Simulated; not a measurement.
# Co2Sb2S2, HSE06: a self-consistent calculation at fixed positions

Program: an electronic-structure code (development build), plane waves with its own PAW datasets. The cell is strained, with displaced atoms. It was generated, and needn't be a real material.

## Input

Lengths are in Å, energies in eV and positions fractional. Keys for the starting density, mixing and convergence are left out.

```yaml
crystal:
  lattice:
    - [4.833872, 0.017144, 0.031585]
    - [0.020588, 5.742545, -0.035056]
    - [0.023385, -0.021613, 3.591636]
  atoms:
    - { symbol: Co, position: [0.276552, 0.991384, 0.009565], spin: 3.0 }
    - { symbol: Co, position: [0.710769, 0.481887, 0.492182], spin: 3.0 }
    - { symbol: Sb, position: [0.040439, 0.360742, 0.971612], spin: 0.0 }
    - { symbol: Sb, position: [0.949732, 0.889871, 0.528907], spin: 0.0 }
    - { symbol: S, position: [0.457278, 0.640046, 0.021331], spin: 0.0 }
    - { symbol: S, position: [0.542085, 0.159966, 0.476628], spin: 0.0 }
kpoints:
  mp_grid: { grid: [2, 2, 3], shift: [0, 0, 0] }
magnetization:
  spin_polarized: true
scf:
  occupations: { method: fermi_dirac }
hamiltonian:
  pseudopotentials: { kind: paw }
  xc: hse06
basis:
  ecutwfc: 420
```

## Result

The hybrid ran on the mesh above. Its free energy and density were then corrected to a 4×3×5 mesh, by adding the change that a PBE run showed between the two meshes.

- Free energy: -25032.0944 eV per cell, -4172.0157 eV per atom (its zero depends on the PAW datasets)
- Valence electrons: 76
- k-points at the start of the run: 8
- Spin: collinear, with every site's spin moment under 0.01 μB

Electrons near each atom are the smooth valence density's integral over a sphere (radii in Å: Co 1.39, Sb 1.40, S 1.32). The spheres may overlap, only waves up to 11 Å⁻¹ are summed, and the values aren't ionic charges.

| Atom | Electrons |
|---|---|
| Co 1 | 17.27 |
| Co 2 | 17.39 |
| Sb 3 | 13.25 |
| Sb 4 | 13.24 |
| S 5 | 5.49 |
| S 6 | 5.66 |

Long-wave Fourier components of the smooth valence density, as its integral over the cell times exp(-iG·r), in electrons:

| h k l | d, Å | Re | Im |
|---|---|---|---|
| 0 1 0 | 5.742 | 1.21 | -2.89 |
| 1 0 0 | 4.833 | 8.22 | 0.43 |
| 1 1 0 | 3.711 | 2.29 | -22.9 |
| 1 -1 0 | 3.685 | 2.82 | -21.0 |
| 0 0 1 | 3.591 | 0.01 | 1.15 |
| 0 1 -1 | 3.062 | 9.77 | -6.12 |
| 0 1 1 | 3.028 | 10.0 | -5.91 |
| 1 0 1 | 2.901 | 0.90 | -26.6 |
| 0 2 0 | 2.871 | 23.0 | 16.4 |
| 1 0 -1 | 2.865 | 1.36 | -34.0 |
| 1 -1 1 | 2.595 | -14.0 | 13.8 |
| 1 1 1 | 2.583 | -14.9 | -15.0 |
| 1 1 -1 | 2.578 | -11.9 | -13.7 |
| 1 -1 -1 | 2.549 | -10.1 | 11.7 |

This state isn't known to be the ground state. A hybrid can settle in a wrong state on a partly filled d or f shell, so these values are doubtful.
